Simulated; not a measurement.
# Bi2S2Y, PBE: a self-consistent calculation at fixed positions

Program: an electronic-structure code (development build), plane waves with its own PAW datasets. The cell is a crystal's, with a point defect. It was generated, and needn't be a real material.

## Input

Lengths are in Å, energies in eV and positions fractional. Keys for the starting density, mixing and convergence are left out.

```yaml
crystal:
  lattice:
    - [4.25064, 0.082993, -0.008565]
    - [0.082993, 3.873762, -0.068647]
    - [-0.017666, -0.141588, 8.268667]
  atoms:
    - { symbol: Bi, position: [0.993629, 0.47094, 0.150505] }
    - { symbol: Bi, position: [0.501757, 0.004937, 0.852723] }
    - { symbol: S, position: [0.985321, 0.008743, 0.98033] }
    - { symbol: S, position: [0.492492, 0.509148, 0.013536] }
    - { symbol: "Y", position: [0.025243, 0.505611, 0.661325] }
kpoints:
  mp_grid: { grid: [4, 5, 2], shift: [0.0, 0.0, 0.0] }
magnetization:
  spin_polarized: false
scf:
  occupations: { method: fermi_dirac }
  lower_state_search: "off"
hamiltonian:
  pseudopotentials: { kind: paw }
  xc: pbe
basis:
  ecutwfc: 420
```

## Result

- Free energy: -30437.7068 eV per cell, -6087.5414 eV per atom (its zero depends on the PAW datasets)
- Energy extrapolated to zero smearing: -30437.6325 eV per cell
- Valence electrons: 53
- k-points at the start of the run: 22
- Spin: not polarised

Electrons near each atom are the smooth valence density's integral over a sphere (radii in Å: Bi 1.40, S 1.32, Y 1.40). The spheres may overlap, only waves up to 11 Å⁻¹ are summed, and the values aren't ionic charges.

| Atom | Electrons |
|---|---|
| Bi 1 | 13.23 |
| Bi 2 | 13.42 |
| S 3 | 6.08 |
| S 4 | 6.01 |
| Y 5 | 8.83 |

Long-wave Fourier components of the smooth valence density, as its integral over the cell times exp(-iG·r), in electrons:

| h k l | d, Å | Re | Im |
|---|---|---|---|
| 0 0 1 | 8.265 | 21.7 | 8.29 |
| 1 0 0 | 4.248 | 6.97 | -0.40 |
| 0 0 2 | 4.132 | -1.79 | -5.86 |
| 0 1 0 | 3.870 | -6.36 | -1.88 |
| 1 0 -1 | 3.783 | -4.61 | 10.4 |
| 1 0 1 | 3.773 | -2.50 | -8.41 |
| 0 1 -1 | 3.552 | 4.63 | -11.4 |
| 0 1 1 | 3.459 | 2.05 | 8.75 |
| 1 0 -2 | 2.967 | -2.05 | 18.7 |
| 1 0 2 | 2.958 | -3.21 | -17.9 |
| 1 1 0 | 2.921 | -14.9 | -0.33 |
| 0 1 -2 | 2.875 | 3.32 | -19.3 |
| 1 -1 0 | 2.804 | -14.5 | 2.06 |
| 1 1 -1 | 2.779 | 0.88 | 2.67 |

This state isn't known to be the ground state.
